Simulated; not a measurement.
# LiBiF6Se, PBE0: a self-consistent calculation at fixed positions

Program: an electronic-structure code (development build), plane waves with its own PAW datasets. The cell is a crystal's, with a point defect. It was generated, and needn't be a real material.

## Input

Lengths are in Å, energies in eV and positions fractional. Keys for the starting density, mixing and convergence are left out.

```yaml
crystal:
  lattice:
    - [5.517225, 0.179298, 0.129289]
    - [-2.603336, 4.530473, -0.091002]
    - [0.012853, -3.107472, 5.229824]
  atoms:
    - { symbol: Li, position: [0.497416, 0.965718, 0.499239] }
    - { symbol: Bi, position: [0.001521, 0.001374, 0.006388] }
    - { symbol: F, position: [0.402289, 0.229346, 0.242684] }
    - { symbol: F, position: [0.027385, 0.438318, 0.264962] }
    - { symbol: F, position: [0.843948, 0.884567, 0.260662] }
    - { symbol: F, position: [0.595152, 0.792251, 0.781063] }
    - { symbol: F, position: [0.971232, 0.555449, 0.758057] }
    - { symbol: F, position: [0.195113, 0.171002, 0.753837] }
    - { symbol: Se, position: [0.832161, 0.615416, 0.37512] }
kpoints:
  mp_grid: { grid: [3, 3, 2], shift: [0, 0, 0] }
magnetization:
  spin_polarized: false
scf:
  occupations: { method: gaussian, width: 0.0239 }
hamiltonian:
  pseudopotentials: { kind: paw }
  xc: pbe0
total_charge: -2
basis:
  ecutwfc: 420
```

## Result

The hybrid ran on the mesh above. Its free energy and density were then corrected to a 4×5×4 mesh, by adding the change that a PBE run showed between the two meshes.

- Free energy: -22899.3443 eV per cell, -2544.3716 eV per atom (its zero depends on the PAW datasets)
- Valence electrons: 78
- k-points at the start of the run: 10
- Spin: not polarised

Electrons near each atom are the smooth valence density's integral over a sphere (radii in Å: Li 1.40, Bi 1.40, F 0.96, Se 1.40). The spheres may overlap, only waves up to 11 Å⁻¹ are summed, and the values aren't ionic charges.

| Atom | Electrons |
|---|---|
| Li 1 | 2.34 |
| Bi 2 | 13.42 |
| F 3 | 6.85 |
| F 4 | 7.02 |
| F 5 | 6.97 |
| F 6 | 6.79 |
| F 7 | 6.82 |
| F 8 | 6.79 |
| Se 9 | 16.48 |

Long-wave Fourier components of the smooth valence density, as its integral over the cell times exp(-iG·r), in electrons:

| h k l | d, Å | Re | Im |
|---|---|---|---|
| 0 0 1 | 5.208 | 0.53 | -10.0 |
| 1 0 0 | 4.696 | 23.2 | 10.7 |
| 0 1 -1 | 4.440 | 16.8 | -11.4 |
| 1 -1 0 | 4.354 | 17.9 | -11.5 |
| 1 0 -1 | 4.072 | -3.73 | -1.60 |
| 1 -1 1 | 4.041 | -0.78 | 5.76 |
| 0 1 0 | 3.949 | 0.89 | 6.90 |
| 1 0 1 | 3.099 | 12.9 | -11.8 |
| 0 1 -2 | 3.000 | 20.7 | 11.1 |
| 1 -1 -1 | 2.911 | 17.8 | 10.0 |
| 1 1 -1 | 2.764 | 2.89 | -1.38 |
| 2 -1 0 | 2.752 | 4.81 | -4.53 |
| 1 -1 2 | 2.640 | 6.90 | 1.17 |
| 1 -2 1 | 2.611 | 7.12 | 0.78 |

This state isn't known to be the ground state.
